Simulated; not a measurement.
# Hg4Sb2O6, r2SCAN: a self-consistent calculation at fixed positions

Program: an electronic-structure code (development build), plane waves with its own PAW datasets. The cell is a known structure type with other elements put in, at an estimated volume. It was generated, and needn't be a real material.

## Input

Lengths are in Å, energies in eV and positions fractional. Keys for the starting density, mixing and convergence are left out.

```yaml
crystal:
  lattice:
    - [5.907501, 0.0, 0.0]
    - [0.0, 10.486359, 0.0]
    - [0.0, 0.0, 3.717224]
  atoms:
    - { symbol: Hg, position: [0.1907, 0.5528, 0.0] }
    - { symbol: Hg, position: [0.8093, 0.4472, 0.0] }
    - { symbol: Hg, position: [0.8093, 0.0528, 0.0] }
    - { symbol: Hg, position: [0.1907, 0.9472, 0.0] }
    - { symbol: Sb, position: [0.4452, 0.25, 0.4991] }
    - { symbol: Sb, position: [0.5548, 0.75, 0.4991] }
    - { symbol: O, position: [0.501, 0.13, 0.878] }
    - { symbol: O, position: [0.499, 0.87, 0.878] }
    - { symbol: O, position: [0.499, 0.63, 0.878] }
    - { symbol: O, position: [0.501, 0.37, 0.878] }
    - { symbol: O, position: [0.734, 0.25, 0.438] }
    - { symbol: O, position: [0.266, 0.75, 0.438] }
kpoints:
  mp_grid: { grid: [3, 2, 5], shift: [0.5, 0.5, 0.5] }
magnetization:
  spin_polarized: false
scf:
  occupations: { method: fermi_dirac }
  lower_state_search: "off"
hamiltonian:
  pseudopotentials: { kind: paw }
  xc: r2scan
basis:
  ecutwfc: 500
```

## Result

- Free energy: -71709.2238 eV per cell, -5975.7687 eV per atom (its zero depends on the PAW datasets)
- Energy extrapolated to zero smearing: -71709.1005 eV per cell
- Valence electrons: 146
- k-points at the start of the run: 6
- Spin: not polarised

Electrons near each atom are the smooth valence density's integral over a sphere (radii in Å: Hg 1.40, Sb 1.40, O 0.95). The spheres may overlap, only waves up to 11 Å⁻¹ are summed, and the values aren't ionic charges.

| Atom | Electrons |
|---|---|
| Hg 1 | 18.65 |
| Hg 2 | 18.65 |
| Hg 3 | 18.65 |
| Hg 4 | 18.65 |
| Sb 5 | 14.11 |
| Sb 6 | 14.11 |
| O 7 | 5.74 |
| O 8 | 5.74 |
| O 9 | 5.74 |
| O 10 | 5.74 |
| O 11 | 5.81 |
| O 12 | 5.81 |

Long-wave Fourier components of the smooth valence density, as its integral over the cell times exp(-iG·r), in electrons:

| h k l | d, Å | Re | Im |
|---|---|---|---|
| 1 0 0 | 5.907 | -21.6 | 0.00 |
| 0 2 0 | 5.243 | 16.4 | 0.00 |
| 1 1 0 | 5.147 | 23.2 | 0.00 |
| 1 -1 0 | 5.147 | -23.2 | 0.00 |
| 1 2 0 | 3.921 | 39.4 | 0.00 |
| 1 -2 0 | 3.921 | 39.4 | 0.00 |
| 0 0 1 | 3.717 | 42.8 | 9.90 |
| 1 0 1 | 3.146 | 23.6 | -12.5 |
| 1 0 -1 | 3.146 | 23.6 | 12.5 |
| 0 2 1 | 3.032 | 65.3 | 3.01 |
| 0 2 -1 | 3.032 | 65.3 | -3.01 |
| 1 1 1 | 3.014 | 12.8 | -3.25 |
| 1 1 -1 | 3.014 | 12.8 | 3.25 |
| 1 -1 1 | 3.014 | -12.8 | 3.25 |

This state isn't known to be the ground state.
